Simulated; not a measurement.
# Ca4Tl4, PBE: a self-consistent calculation at fixed positions

Program: an electronic-structure code (development build), plane waves with its own PAW datasets. The cell is disordered. It was generated, and needn't be a real material.

## Input

Lengths are in Å, energies in eV and positions fractional. Keys for the starting density, mixing and convergence are left out.

```yaml
crystal:
  lattice:
    - [5.515737, 1.30446, 0.962471]
    - [0.727472, 6.390153, -1.166162]
    - [0.423038, 0.138123, 6.78779]
  atoms:
    - { symbol: Ca, position: [0.126961, 0.477689, 0.431746] }
    - { symbol: Ca, position: [0.995427, 0.00769, 0.758388] }
    - { symbol: Ca, position: [0.397455, 0.132846, 0.976373] }
    - { symbol: Ca, position: [0.016633, 0.946131, 0.267701] }
    - { symbol: Tl, position: [0.089329, 0.57051, 0.899193] }
    - { symbol: Tl, position: [0.491313, 0.91103, 0.418588] }
    - { symbol: Tl, position: [0.582346, 0.474349, 0.600102] }
    - { symbol: Tl, position: [0.557346, 0.61115, 0.032816] }
kpoints:
  mp_grid: { grid: [4, 3, 3], shift: [0.0, 0.5, 0.0] }
magnetization:
  spin_polarized: false
scf:
  occupations: { method: fermi_dirac }
  lower_state_search: "off"
hamiltonian:
  pseudopotentials: { kind: paw }
  xc: pbe
basis:
  ecutwfc: 420
```

## Result

- Free energy: -53043.1313 eV per cell, -6630.3914 eV per atom (its zero depends on the PAW datasets)
- Energy extrapolated to zero smearing: -53043.0383 eV per cell
- Valence electrons: 92
- k-points at the start of the run: 19
- Spin: not polarised

Electrons near each atom are the smooth valence density's integral over a sphere (radii in Å: Ca 1.40, Tl 1.40). The spheres may overlap, only waves up to 11 Å⁻¹ are summed, and the values aren't ionic charges.

| Atom | Electrons |
|---|---|
| Ca 1 | 8.47 |
| Ca 2 | 8.50 |
| Ca 3 | 8.48 |
| Ca 4 | 8.56 |
| Tl 5 | 11.47 |
| Tl 6 | 11.39 |
| Tl 7 | 11.37 |
| Tl 8 | 11.40 |

Long-wave Fourier components of the smooth valence density, as its integral over the cell times exp(-iG·r), in electrons:

| h k l | d, Å | Re | Im |
|---|---|---|---|
| 0 0 1 | 6.429 | 1.28 | 3.14 |
| 0 1 0 | 6.060 | -6.33 | 10.9 |
| 1 0 0 | 5.245 | -5.34 | -8.27 |
| 0 1 -1 | 5.048 | -8.50 | 11.2 |
| 1 1 0 | 4.895 | 2.24 | -1.89 |
| 1 0 1 | 4.814 | 0.37 | -0.14 |
| 1 1 1 | 4.058 | -5.59 | 9.00 |
| 0 1 1 | 3.965 | 2.58 | -7.02 |
| 1 1 -1 | 3.749 | 1.37 | -3.24 |
| 1 0 -1 | 3.582 | 3.15 | -6.13 |
| 1 -1 1 | 3.535 | 9.34 | -3.44 |
| 1 -1 0 | 3.422 | 6.25 | -1.03 |
| 0 0 2 | 3.214 | 13.2 | 11.3 |
| 1 0 2 | 3.188 | -10.6 | 8.55 |

This state isn't known to be the ground state.
